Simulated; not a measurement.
# Se4Li4Lu4, r2SCAN: a self-consistent calculation at fixed positions

Program: an electronic-structure code (development build), plane waves with its own PAW datasets. The cell is a known structure type with other elements put in, at an estimated volume. It was generated, and needn't be a real material.

## Input

Lengths are in Å, energies in eV and positions fractional. Keys for the starting density, mixing and convergence are left out.

```yaml
crystal:
  lattice:
    - [3.744211, 0.0, 0.0]
    - [0.0, 3.744675, 0.0]
    - [0.0, 0.0, 16.370139]
  atoms:
    - { symbol: Se, position: [0.248, 0.7465, 0.18591] }
    - { symbol: Se, position: [0.252, 0.7535, 0.68591] }
    - { symbol: Se, position: [0.752, 0.2535, 0.81409] }
    - { symbol: Se, position: [0.748, 0.2465, 0.31409] }
    - { symbol: Li, position: [0.2362, 0.2638, 0.99997] }
    - { symbol: Li, position: [0.2638, 0.2362, 0.49997] }
    - { symbol: Li, position: [0.7638, 0.7362, 3.0e-05] }
    - { symbol: Li, position: [0.7362, 0.7638, 0.50003] }
    - { symbol: Lu, position: [0.2454, 0.7444, 0.35971] }
    - { symbol: Lu, position: [0.2546, 0.7556, 0.85971] }
    - { symbol: Lu, position: [0.7546, 0.2556, 0.64029] }
    - { symbol: Lu, position: [0.7454, 0.2444, 0.14029] }
kpoints:
  mp_grid: { grid: [5, 5, 2], shift: [0.0, 0.0, 0.0] }
magnetization:
  spin_polarized: false
scf:
  occupations: { method: fermi_dirac }
  lower_state_search: "off"
hamiltonian:
  pseudopotentials: { kind: paw }
  xc: r2scan
basis:
  ecutwfc: 500
```

## Result

- Free energy: -81717.0971 eV per cell, -6809.7581 eV per atom (its zero depends on the PAW datasets)
- Energy extrapolated to zero smearing: -81717.0096 eV per cell
- Valence electrons: 176
- k-points at the start of the run: 26
- Spin: not polarised

Electrons near each atom are the smooth valence density's integral over a sphere (radii in Å: Se 1.40, Li 1.40, Lu 1.40). The spheres may overlap, only waves up to 11 Å⁻¹ are summed, and the values aren't ionic charges.

| Atom | Electrons |
|---|---|
| Se 1 | 15.34 |
| Se 2 | 15.34 |
| Se 3 | 15.34 |
| Se 4 | 15.34 |
| Li 5 | 2.83 |
| Li 6 | 2.83 |
| Li 7 | 2.83 |
| Li 8 | 2.83 |
| Lu 9 | 22.99 |
| Lu 10 | 22.99 |
| Lu 11 | 22.99 |
| Lu 12 | 22.99 |

Long-wave Fourier components of the smooth valence density, as its integral over the cell times exp(-iG·r), in electrons:

| h k l | d, Å | Re | Im |
|---|---|---|---|
| 0 0 2 | 8.185 | -48.6 | 0.00 |
| 0 0 4 | 4.093 | -66.7 | 0.00 |
| 0 1 1 | 3.650 | 0.56 | 0.00 |
| 0 1 -1 | 3.650 | 0.56 | 0.00 |
| 1 0 1 | 3.650 | -0.44 | 0.00 |
| 1 0 -1 | 3.650 | -0.44 | 0.00 |
| 0 1 2 | 3.405 | -38.1 | 0.00 |
| 0 1 -2 | 3.405 | 38.1 | 0.00 |
| 1 0 2 | 3.405 | 38.1 | 0.00 |
| 1 0 -2 | 3.405 | -38.1 | 0.00 |
| 0 1 3 | 3.088 | -1.89 | 0.00 |
| 0 1 -3 | 3.088 | -1.89 | 0.00 |
| 1 0 3 | 3.087 | 1.90 | 0.00 |
| 1 0 -3 | 3.087 | 1.90 | 0.00 |

This state isn't known to be the ground state.
